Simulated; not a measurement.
# ScInAg2Eu3SnO, revPBE: a self-consistent calculation at fixed positions

Program: an electronic-structure code (development build), plane waves with its own PAW datasets. The cell is a stack of two films. It was generated, and needn't be a real material.

## Input

Lengths are in Å, energies in eV and positions fractional. Keys for the starting density, mixing and convergence are left out.

```yaml
crystal:
  lattice:
    - [5.800809, -0.061915, 0.001247]
    - [0.051585, -4.980833, 0.016912]
    - [0.001617, -0.026307, 7.748415]
  atoms:
    - { symbol: Sc, position: [0.975087, 0.212711, 0.163338] }
    - { symbol: In, position: [0.501133, 0.194478, 0.141204] }
    - { symbol: Ag, position: [0.776514, 0.708785, 0.208778] }
    - { symbol: Ag, position: [0.243816, 0.717387, 0.116587] }
    - { symbol: Eu, position: [0.007017, 0.805867, 0.518609] }
    - { symbol: Eu, position: [0.516261, 0.809323, 0.856602] }
    - { symbol: Eu, position: [0.488732, 0.290999, 0.567206] }
    - { symbol: Sn, position: [0.041739, 0.298401, 0.844608] }
    - { symbol: O, position: [0.502837, 0.751562, 0.531571] }
kpoints:
  mp_grid: { grid: [3, 4, 3], shift: [0.5, 0.0, 0.5] }
magnetization:
  spin_polarized: false
scf:
  occupations: { method: fermi_dirac }
  lower_state_search: "off"
hamiltonian:
  pseudopotentials: { kind: paw }
  xc: revpbe
basis:
  ecutwfc: 420
```

## Result

- Free energy: -55838.4044 eV per cell, -6204.2672 eV per atom (its zero depends on the PAW datasets)
- Energy extrapolated to zero smearing: -55837.1221 eV per cell
- Valence electrons: 133
- k-points at the start of the run: 19
- Spin: not polarised

Electrons near each atom are the smooth valence density's integral over a sphere (radii in Å: Sc 1.40, In 1.40, Ag 1.40, Eu 1.40, Sn 1.40, O 0.95). The spheres may overlap, only waves up to 11 Å⁻¹ are summed, and the values aren't ionic charges.

| Atom | Electrons |
|---|---|
| Sc 1 | 9.71 |
| In 2 | 11.61 |
| Ag 3 | 18.19 |
| Ag 4 | 18.18 |
| Eu 5 | 14.71 |
| Eu 6 | 14.86 |
| Eu 7 | 14.76 |
| Sn 8 | 12.32 |
| O 9 | 5.54 |

Long-wave Fourier components of the smooth valence density, as its integral over the cell times exp(-iG·r), in electrons:

| h k l | d, Å | Re | Im |
|---|---|---|---|
| 0 0 1 | 7.748 | 12.3 | -15.0 |
| 1 0 0 | 5.800 | -6.61 | -1.89 |
| 0 1 0 | 4.980 | 0.87 | 20.0 |
| 1 0 1 | 4.644 | 8.76 | -14.8 |
| 1 0 -1 | 4.642 | -6.26 | 1.84 |
| 0 1 1 | 4.202 | 11.9 | 2.77 |
| 0 1 -1 | 4.176 | -12.9 | -0.94 |
| 0 0 2 | 3.874 | 0.83 | -30.5 |
| 1 1 0 | 3.818 | -4.63 | 2.08 |
| 1 -1 0 | 3.740 | -0.03 | -0.47 |
| 1 1 1 | 3.432 | 5.48 | -23.5 |
| 1 1 -1 | 3.418 | -16.5 | -18.6 |
| 1 -1 -1 | 3.374 | -1.53 | 26.6 |
| 1 -1 1 | 3.361 | -31.9 | 22.6 |

This state isn't known to be the ground state.
